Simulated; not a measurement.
# SrMnO6C2, r2SCAN: a self-consistent calculation at fixed positions

Program: an electronic-structure code (development build), plane waves with its own PAW datasets. The cell is a known structure type with other elements put in, at an estimated volume. It was generated, and needn't be a real material.

## Input

Lengths are in Å, energies in eV and positions fractional. Keys for the starting density, mixing and convergence are left out.

```yaml
crystal:
  lattice:
    - [4.88233662, 0.0, 0.0]
    - [-2.44116831, 4.22822763, 0.0]
    - [-2.44116831, 1.40940622, 5.44267695]
  atoms:
    - { symbol: Sr, position: [0.5, 0.5, 0.5] }
    - { symbol: Mn, position: [0.0, 0.0, 0.0] }
    - { symbol: O, position: [0.1114, 0.44942, 0.77334] }
    - { symbol: O, position: [0.55058, 0.88864, 0.77334] }
    - { symbol: O, position: [0.11136, 0.8886, 0.77334] }
    - { symbol: O, position: [0.44942, 0.1114, 0.22666] }
    - { symbol: O, position: [0.88864, 0.55058, 0.22666] }
    - { symbol: O, position: [0.8886, 0.11136, 0.22666] }
    - { symbol: C, position: [0.26077, 0.73923, 0.78231] }
    - { symbol: C, position: [0.73923, 0.26077, 0.21769] }
kpoints:
  mp_grid: { grid: [5, 5, 4], shift: [0.0, 0.0, 0.0] }
magnetization:
  spin_polarized: false
scf:
  occupations: { method: fermi_dirac }
  lower_state_search: "off"
hamiltonian:
  pseudopotentials: { kind: paw }
  xc: r2scan
basis:
  ecutwfc: 500
```

## Result

- Free energy: -11375.0323 eV per cell, -1137.5032 eV per atom (its zero depends on the PAW datasets)
- Energy extrapolated to zero smearing: -11374.9349 eV per cell
- Valence electrons: 69
- k-points at the start of the run: 33
- Spin: not polarised

Electrons near each atom are the smooth valence density's integral over a sphere (radii in Å: Sr 1.40, Mn 1.40, O 0.95, C 1.06). The spheres may overlap, only waves up to 11 Å⁻¹ are summed, and the values aren't ionic charges.

| Atom | Electrons |
|---|---|
| Sr 1 | 7.91 |
| Mn 2 | 15.01 |
| O 3 | 6.10 |
| O 4 | 6.10 |
| O 5 | 6.10 |
| O 6 | 6.10 |
| O 7 | 6.10 |
| O 8 | 6.10 |
| C 9 | 6.58 |
| C 10 | 6.58 |

Long-wave Fourier components of the smooth valence density, as the integral over the cell of the density times exp(-iG·r), in electrons:

| h k l | d, Å | Re | Im |
|---|---|---|---|
| 0 0 1 | 5.443 | 11.8 | 0.00 |
| 1 0 0 | 4.093 | 11.6 | 0.00 |
| 1 -1 -1 | 4.093 | 11.6 | 0.00 |
| 0 1 0 | 4.093 | 11.6 | 0.00 |
| 0 1 1 | 3.755 | 3.67 | 0.00 |
| 1 0 -1 | 3.755 | 3.67 | 0.00 |
| 1 -1 0 | 3.755 | 3.67 | 0.00 |
| 0 1 -1 | 2.937 | 27.8 | 0.00 |
| 1 0 1 | 2.937 | 27.8 | 0.00 |
| 1 -1 -2 | 2.937 | 27.8 | 0.00 |
| 0 0 2 | 2.721 | -13.7 | 0.00 |
| 1 0 -2 | 2.584 | -2.26 | 0.00 |
| 0 1 2 | 2.584 | -2.26 | 0.00 |
| 1 -1 1 | 2.584 | -2.26 | 0.00 |

This state isn't known to be the ground state. Spin polarisation was switched off, and a magnetic state may lie much lower.
